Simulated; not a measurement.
# CuO2Ca2P2, PBE: a self-consistent calculation at fixed positions

Program: an electronic-structure code (development build), plane waves with its own PAW datasets. The cell is a known structure type with other elements put in, at an estimated volume. It was generated, and needn't be a real material.

## Input

Lengths are in Å, energies in eV and positions fractional. Keys for the starting density, mixing and convergence are left out.

```yaml
crystal:
  lattice:
    - [0.0, 3.649467, 0.0]
    - [3.649467, 0.0, 0.0]
    - [1.824733, 1.824733, -8.129599]
  atoms:
    - { symbol: Cu, position: [0.0, 0.0, 0.0] }
    - { symbol: O, position: [0.5, 0.0, 0.0] }
    - { symbol: O, position: [0.0, 0.5, 0.0] }
    - { symbol: Ca, position: [0.4097, 0.4097, 0.1806] }
    - { symbol: Ca, position: [0.5903, 0.5903, 0.8194] }
    - { symbol: P, position: [0.1707, 0.1707, 0.6586] }
    - { symbol: P, position: [0.8293, 0.8293, 0.3414] }
kpoints:
  mp_grid: { grid: [5, 5, 3], shift: [0.0, 0.0, 0.0] }
magnetization:
  spin_polarized: false
scf:
  occupations: { method: fermi_dirac }
  lower_state_search: "off"
hamiltonian:
  pseudopotentials: { kind: paw }
  xc: pbe
basis:
  ecutwfc: 420
```

## Result

- Free energy: -12905.2793 eV per cell, -1843.6113 eV per atom (its zero depends on the PAW datasets)
- Energy extrapolated to zero smearing: -12905.2021 eV per cell
- Valence electrons: 61
- k-points at the start of the run: 24
- Spin: not polarised

Electrons near each atom are the smooth valence density's integral over a sphere (radii in Å: Cu 1.40, O 0.95, Ca 1.40, P 1.39). The spheres may overlap, only waves up to 11 Å⁻¹ are summed, and the values aren't ionic charges.

| Atom | Electrons |
|---|---|
| Cu 1 | 20.16 |
| O 2 | 5.81 |
| O 3 | 5.81 |
| Ca 4 | 8.77 |
| Ca 5 | 8.77 |
| P 6 | 4.09 |
| P 7 | 4.09 |

Long-wave Fourier components of the smooth valence density, as its integral over the cell times exp(-iG·r), in electrons:

| h k l | d, Å | Re | Im |
|---|---|---|---|
| 0 0 1 | 8.130 | 32.6 | 0.00 |
| 0 0 2 | 4.065 | 15.1 | 0.00 |
| 0 1 0 | 3.561 | 6.85 | 0.00 |
| 0 1 1 | 3.561 | 6.85 | 0.00 |
| 1 0 0 | 3.561 | 6.85 | 0.00 |
| 1 0 1 | 3.561 | 6.85 | 0.00 |
| 0 1 2 | 3.027 | 12.4 | 0.00 |
| 0 1 -1 | 3.027 | 12.4 | 0.00 |
| 1 0 2 | 3.027 | 12.4 | 0.00 |
| 1 0 -1 | 3.027 | 12.4 | 0.00 |
| 0 0 3 | 2.710 | 14.8 | 0.00 |
| 1 1 1 | 2.581 | 17.3 | 0.00 |
| 1 -1 0 | 2.581 | 17.3 | 0.00 |
| 1 1 2 | 2.460 | 8.37 | 0.00 |

This state isn't known to be the ground state.
